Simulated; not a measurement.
# Yb4Rh4Al4, PBE: a self-consistent calculation at fixed positions

Program: an electronic-structure code (development build), plane waves with its own PAW datasets. The cell matches entry 8101624 of the Crystallography Open Database, at 0.978 times its volume per atom.

## Input

Lengths are in Å, energies in eV and positions fractional. Keys for the starting density, mixing and convergence are left out.

```yaml
crystal:
  lattice:
    - [6.71076516, 0.0, 0.0]
    - [0.0, 4.09534345, 0.0]
    - [0.0, 0.0, 7.8343543]
  symmetry: { detect: false, time_reversal: true }
  atoms:
    - { symbol: Yb, position: [0.03427, 0.25, 0.67825], spin: 1.0 }
    - { symbol: Yb, position: [0.46573, 0.75, 0.17825], spin: 1.0 }
    - { symbol: Yb, position: [0.53427, 0.25, 0.82175], spin: 1.0 }
    - { symbol: Yb, position: [0.96573, 0.75, 0.32175], spin: 1.0 }
    - { symbol: Rh, position: [0.2647, 0.25, 0.37582], spin: 1.0 }
    - { symbol: Rh, position: [0.2353, 0.75, 0.87582], spin: 1.0 }
    - { symbol: Rh, position: [0.7647, 0.25, 0.12418], spin: 1.0 }
    - { symbol: Rh, position: [0.7353, 0.75, 0.62418], spin: 1.0 }
    - { symbol: Al, position: [0.13678, 0.25, 0.05922] }
    - { symbol: Al, position: [0.36322, 0.75, 0.55922] }
    - { symbol: Al, position: [0.63678, 0.25, 0.44078] }
    - { symbol: Al, position: [0.86322, 0.75, 0.94078] }
kpoints:
  mp_grid: { grid: [3, 5, 3], shift: [0.0, 0.0, 0.5] }
magnetization:
  spin_polarized: true
scf:
  occupations: { method: gaussian, width: 0.0134 }
  lower_state_search: standard
hamiltonian:
  pseudopotentials: { kind: paw }
  xc: pbe
basis:
  ecutwfc: 420
```

## Result

- Free energy: -82950.6572 eV per cell, -6912.5548 eV per atom (its zero depends on the PAW datasets)
- Energy extrapolated to zero smearing: -82950.6566 eV per cell
- Valence electrons: 176
- k-points at the start of the run: 23
- Spin: collinear, with every site's spin moment under 0.01 μB

Electrons near each atom are the smooth valence density's integral over a sphere (radii in Å: Yb 1.40, Rh 1.40, Al 1.40). The spheres may overlap, only waves up to 11 Å⁻¹ are summed, and the values aren't ionic charges.

| Atom | Electrons |
|---|---|
| Yb 1 | 22.21 |
| Yb 2 | 22.21 |
| Yb 3 | 22.21 |
| Yb 4 | 22.21 |
| Rh 5 | 16.47 |
| Rh 6 | 16.48 |
| Rh 7 | 16.48 |
| Rh 8 | 16.47 |
| Al 9 | 2.33 |
| Al 10 | 2.33 |
| Al 11 | 2.33 |
| Al 12 | 2.33 |

Long-wave Fourier components of the smooth valence density, as its integral over the cell times exp(-iG·r), in electrons:

| h k l | d, Å | Re | Im |
|---|---|---|---|
| 1 0 1 | 5.097 | -27.0 | 0.00 |
| 1 0 -1 | 5.097 | -27.0 | 0.00 |
| 0 0 2 | 3.917 | -42.7 | 0.00 |
| 0 1 1 | 3.629 | 29.3 | 0.00 |
| 0 1 -1 | 3.629 | -29.3 | 0.00 |
| 1 0 2 | 3.383 | 33.6 | 0.00 |
| 1 0 -2 | 3.383 | -33.6 | 0.00 |
| 2 0 0 | 3.355 | 16.9 | 0.00 |
| 1 1 1 | 3.192 | 36.5 | 0.00 |
| 1 1 -1 | 3.192 | 36.5 | 0.00 |
| 1 -1 1 | 3.192 | -36.5 | 0.00 |
| 1 -1 -1 | 3.192 | -36.5 | 0.00 |
| 2 0 1 | 3.084 | 30.0 | 0.00 |
| 2 0 -1 | 3.084 | -30.0 | 0.00 |

This state isn't known to be the ground state.
